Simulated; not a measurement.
# YbO3V, r2SCAN: a self-consistent calculation at fixed positions

Program: an electronic-structure code (development build), plane waves with its own PAW datasets. The cell is a known structure type with other elements put in, then strained and with its atoms displaced. It was generated, and needn't be a real material.

## Input

Lengths are in Å, energies in eV and positions fractional. Keys for the starting density, mixing and convergence are left out.

```yaml
crystal:
  lattice:
    - [3.745645, 0.037853, -0.055482]
    - [0.037853, 3.662723, 0.075435]
    - [-0.055482, 0.075435, 3.735746]
  atoms:
    - { symbol: Yb, position: [0.988998, 0.020254, 0.979254] }
    - { symbol: O, position: [0.468531, 0.521049, 0.994919] }
    - { symbol: O, position: [0.000475, 0.495234, 0.493664] }
    - { symbol: O, position: [0.485055, 0.0196, 0.470049] }
    - { symbol: V, position: [0.482368, 0.53095, 0.465966] }
kpoints:
  mp_grid: { grid: [5, 5, 5], shift: [0.5, 0.0, 0.0] }
magnetization:
  spin_polarized: false
scf:
  occupations: { method: fermi_dirac, width: 0.0112 }
  lower_state_search: standard
hamiltonian:
  pseudopotentials: { kind: paw }
  xc: r2scan
basis:
  ecutwfc: 500
```

## Result

- Free energy: -18435.3473 eV per cell, -3687.0695 eV per atom (its zero depends on the PAW datasets)
- Energy extrapolated to zero smearing: -18435.3466 eV per cell
- Valence electrons: 55
- k-points at the start of the run: 63
- Spin: not polarised

Electrons near each atom are the smooth valence density's integral over a sphere (radii in Å: Yb 1.40, O 0.95, V 1.40). The spheres may overlap, only waves up to 11 Å⁻¹ are summed, and the values aren't ionic charges.

| Atom | Electrons |
|---|---|
| Yb 1 | 22.04 |
| O 2 | 5.86 |
| O 3 | 5.84 |
| O 4 | 5.87 |
| V 5 | 14.42 |

Long-wave Fourier components of the smooth valence density, as its integral over the cell times exp(-iG·r), in electrons:

| h k l | d, Å | Re | Im |
|---|---|---|---|
| 1 0 0 | 3.744 | 4.08 | -1.26 |
| 0 0 1 | 3.732 | 4.09 | -0.60 |
| 0 1 0 | 3.660 | 3.96 | -0.61 |
| 1 0 -1 | 2.684 | 18.7 | -2.64 |
| 0 1 1 | 2.669 | 18.7 | 0.64 |
| 1 1 0 | 2.646 | 18.5 | -1.24 |
| 1 0 1 | 2.604 | 17.6 | 5.41 |
| 1 -1 0 | 2.590 | 17.5 | 5.73 |
| 0 1 -1 | 2.561 | 17.3 | -4.84 |
| 1 -1 -1 | 2.179 | 16.9 | 1.15 |
| 1 1 1 | 2.167 | 16.9 | 1.22 |
| 1 1 -1 | 2.150 | 16.8 | -1.25 |
| 1 -1 1 | 2.079 | 15.9 | 3.47 |
| 2 0 0 | 1.872 | 24.2 | 4.25 |

This state isn't known to be the ground state.
